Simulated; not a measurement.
# Ti2Cl5Ag, r2SCAN with spin-orbit coupling: a self-consistent calculation at fixed positions

Program: an electronic-structure code (development build), plane waves with its own PAW datasets. The cell is a crystal's, with a point defect. It was generated, and needn't be a real material.

## Input

Lengths are in Å, energies in eV and positions fractional. Keys for the starting density, mixing and convergence are left out.

```yaml
crystal:
  lattice:
    - [3.2636, 5.268564, 0.049228]
    - [3.331112, -5.307673, -0.060917]
    - [2.190034, -0.068301, -5.507028]
  atoms:
    - { symbol: Ti, position: [0.218544, 0.846594, 0.981055], spin: 1, spin_axis: [-0.52484, 0.77959, -0.34174] }
    - { symbol: Ti, position: [0.846717, 0.132369, 0.048097], spin: 1, spin_axis: [-0.52484, 0.77959, -0.34174] }
    - { symbol: Cl, position: [0.1599, 0.176043, 0.757633] }
    - { symbol: Cl, position: [0.738579, 0.742258, 0.311759] }
    - { symbol: Cl, position: [0.430632, 0.074109, 0.247788] }
    - { symbol: Ag, position: [0.934023, 0.58751, 0.741809] }
    - { symbol: Cl, position: [0.588256, 0.905152, 0.764529] }
    - { symbol: Cl, position: [0.113114, 0.420268, 0.182516] }
kpoints:
  mp_grid: { grid: [4, 4, 3], shift: [0.0, 0.5, 0.5] }
magnetization:
  noncollinear: true
  spin_orbit: true
scf:
  occupations: { method: fermi_dirac }
hamiltonian:
  pseudopotentials: { kind: paw_fr }
  xc: r2scan
basis:
  ecutwfc: 500
```

## Result

- Free energy: -18029.4436 eV per cell, -2253.6805 eV per atom (its zero depends on the PAW datasets)
- Energy extrapolated to zero smearing: -18029.4162 eV per cell
- Valence electrons: 78
- k-points at the start of the run: 48
- Spin: spinor wavefunctions
- Total spin moment of the cell: about (-1.1, 1.6, -0.7) μB

Electrons near each atom are the smooth valence density's integral over a sphere (radii in Å: Ti 1.40, Cl 1.28, Ag 1.40). The spheres may overlap, only waves up to 11 Å⁻¹ are summed, and the values aren't ionic charges. The spin moments are the program's own, under a smooth weight round each atom that overlaps its neighbours', so an atom can show some of a neighbour's spin and they needn't add up to the total.

| Atom | Electrons | Spin moment (x, y, z), μB |
|---|---|---|
| Ti 1 | 10.87 | -0.47, 0.69, -0.30 |
| Ti 2 | 11.06 | -0.40, 0.59, -0.26 |
| Cl 3 | 6.34 | -0.01, 0.02, -0.01 |
| Cl 4 | 6.24 | -0.01, 0.01, -0.01 |
| Cl 5 | 6.25 | 0.00, 0.00, 0.00 |
| Ag 6 | 17.99 | 0.01, -0.02, 0.01 |
| Cl 7 | 6.29 | -0.01, 0.01, -0.01 |
| Cl 8 | 6.33 | -0.01, 0.02, -0.01 |

Long-wave Fourier components of the smooth valence density, as its integral over the cell times exp(-iG·r), in electrons:

| h k l | d, Å | Re | Im |
|---|---|---|---|
| 0 0 1 | 5.502 | 19.6 | 10.0 |
| 0 1 0 | 5.308 | 5.03 | 7.96 |
| 1 0 0 | 5.290 | 19.5 | 2.87 |
| 1 -1 0 | 5.287 | -14.9 | -4.33 |
| 0 1 1 | 4.673 | 1.32 | -10.7 |
| 1 0 1 | 4.591 | 5.84 | 7.56 |
| 1 -1 -1 | 3.852 | -20.6 | 10.3 |
| 1 -1 1 | 3.774 | 1.37 | -1.42 |
| 1 0 -1 | 3.332 | 7.95 | -15.5 |
| 0 1 -1 | 3.310 | 17.0 | 5.89 |
| 1 1 1 | 3.233 | 16.8 | -11.4 |
| 1 1 0 | 3.062 | -14.8 | -3.09 |
| 1 -2 0 | 3.060 | -12.2 | 13.8 |
| 2 -1 0 | 3.050 | -12.0 | -1.74 |

This state isn't known to be the ground state.
